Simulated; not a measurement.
# Co8B8, r2SCAN: a self-consistent calculation at fixed positions

Program: an electronic-structure code (development build), plane waves with its own PAW datasets. The cell matches entry 1010478 of the Crystallography Open Database, at 0.976 times its volume per atom.

## Input

Lengths are in Å, energies in eV and positions fractional. Keys for the starting density, mixing and convergence are left out.

```yaml
crystal:
  lattice:
    - [7.83229159, 0.0, 0.0]
    - [0.0, 5.20069716, 0.0]
    - [0.0, 0.0, 3.28031767]
  atoms:
    - { symbol: Co, position: [0.0625, 0.18, 0.25], spin: 3.0 }
    - { symbol: Co, position: [0.5625, 0.18, 0.25], spin: 3.0 }
    - { symbol: Co, position: [0.4375, 0.82, 0.75], spin: 3.0 }
    - { symbol: Co, position: [0.9375, 0.82, 0.75], spin: 3.0 }
    - { symbol: Co, position: [0.3125, 0.32, 0.75], spin: 3.0 }
    - { symbol: Co, position: [0.8125, 0.32, 0.75], spin: 3.0 }
    - { symbol: Co, position: [0.1875, 0.68, 0.25], spin: 3.0 }
    - { symbol: Co, position: [0.6875, 0.68, 0.25], spin: 3.0 }
    - { symbol: B, position: [0.32, 0.037, 0.25], spin: 0.0 }
    - { symbol: B, position: [0.82, 0.037, 0.25], spin: 0.0 }
    - { symbol: B, position: [0.18, 0.963, 0.75], spin: 0.0 }
    - { symbol: B, position: [0.68, 0.963, 0.75], spin: 0.0 }
    - { symbol: B, position: [0.07, 0.463, 0.75], spin: 0.0 }
    - { symbol: B, position: [0.57, 0.463, 0.75], spin: 0.0 }
    - { symbol: B, position: [0.43, 0.537, 0.25], spin: 0.0 }
    - { symbol: B, position: [0.93, 0.537, 0.25], spin: 0.0 }
kpoints:
  mp_grid: { grid: [3, 4, 6], shift: [0.5, 0.5, 0.5] }
magnetization:
  spin_polarized: true
scf:
  occupations: { method: fermi_dirac, width: 0.0681 }
hamiltonian:
  pseudopotentials: { kind: paw }
  xc: r2scan
basis:
  ecutwfc: 500
```

## Result

- Free energy: -42307.8680 eV per cell, -2644.2418 eV per atom (its zero depends on the PAW datasets)
- Energy extrapolated to zero smearing: -42307.8414 eV per cell
- Valence electrons: 160
- k-points at the start of the run: 36 (the crystal's symmetry wasn't imposed)
- Spin: collinear
- Total spin moment of the cell: about 0.0 μB

Electrons near each atom are the smooth valence density's integral over a sphere (radii in Å: Co 1.39, B 1.15). The spheres may overlap, only waves up to 11 Å⁻¹ are summed, and the values aren't ionic charges. The spin moments are the program's own, from other spheres that don't overlap.

| Atom | Electrons | Spin moment, μB |
|---|---|---|
| Co 1 | 17.46 | -0.35 |
| Co 2 | 17.46 | -0.35 |
| Co 3 | 17.46 | 0.35 |
| Co 4 | 17.46 | 0.35 |
| Co 5 | 17.46 | -0.35 |
| Co 6 | 17.46 | -0.35 |
| Co 7 | 17.46 | 0.35 |
| Co 8 | 17.46 | 0.35 |
| B 9 | 3.09 | 0.00 |
| B 10 | 3.09 | 0.00 |
| B 11 | 3.09 | 0.00 |
| B 12 | 3.09 | 0.00 |
| B 13 | 3.09 | 0.00 |
| B 14 | 3.09 | 0.00 |
| B 15 | 3.09 | 0.00 |
| B 16 | 3.09 | 0.00 |

Long-wave Fourier components of the smooth valence density, as its integral over the cell times exp(-iG·r), in electrons:

| h k l | d, Å | Re | Im |
|---|---|---|---|
| 2 1 0 | 3.128 | 24.1 | 0.00 |
| 2 -1 0 | 3.128 | 24.1 | 0.00 |
| 0 2 0 | 2.600 | -52.0 | 0.00 |
| 2 0 1 | 2.515 | -58.4 | 0.00 |
| 2 0 -1 | 2.515 | 58.4 | 0.00 |
| 2 1 1 | 2.264 | -53.3 | 0.00 |
| 2 1 -1 | 2.264 | 53.3 | 0.00 |
| 2 -1 1 | 2.264 | 53.3 | 0.00 |
| 2 -1 -1 | 2.264 | -53.3 | 0.00 |
| 2 2 0 | 2.166 | -42.8 | 0.00 |
| 2 -2 0 | 2.166 | 42.8 | 0.00 |
| 0 2 1 | 2.038 | -61.6 | 0.00 |
| 0 2 -1 | 2.038 | 61.6 | 0.00 |
| 4 0 0 | 1.958 | -0.70 | 0.00 |

This state isn't known to be the ground state.
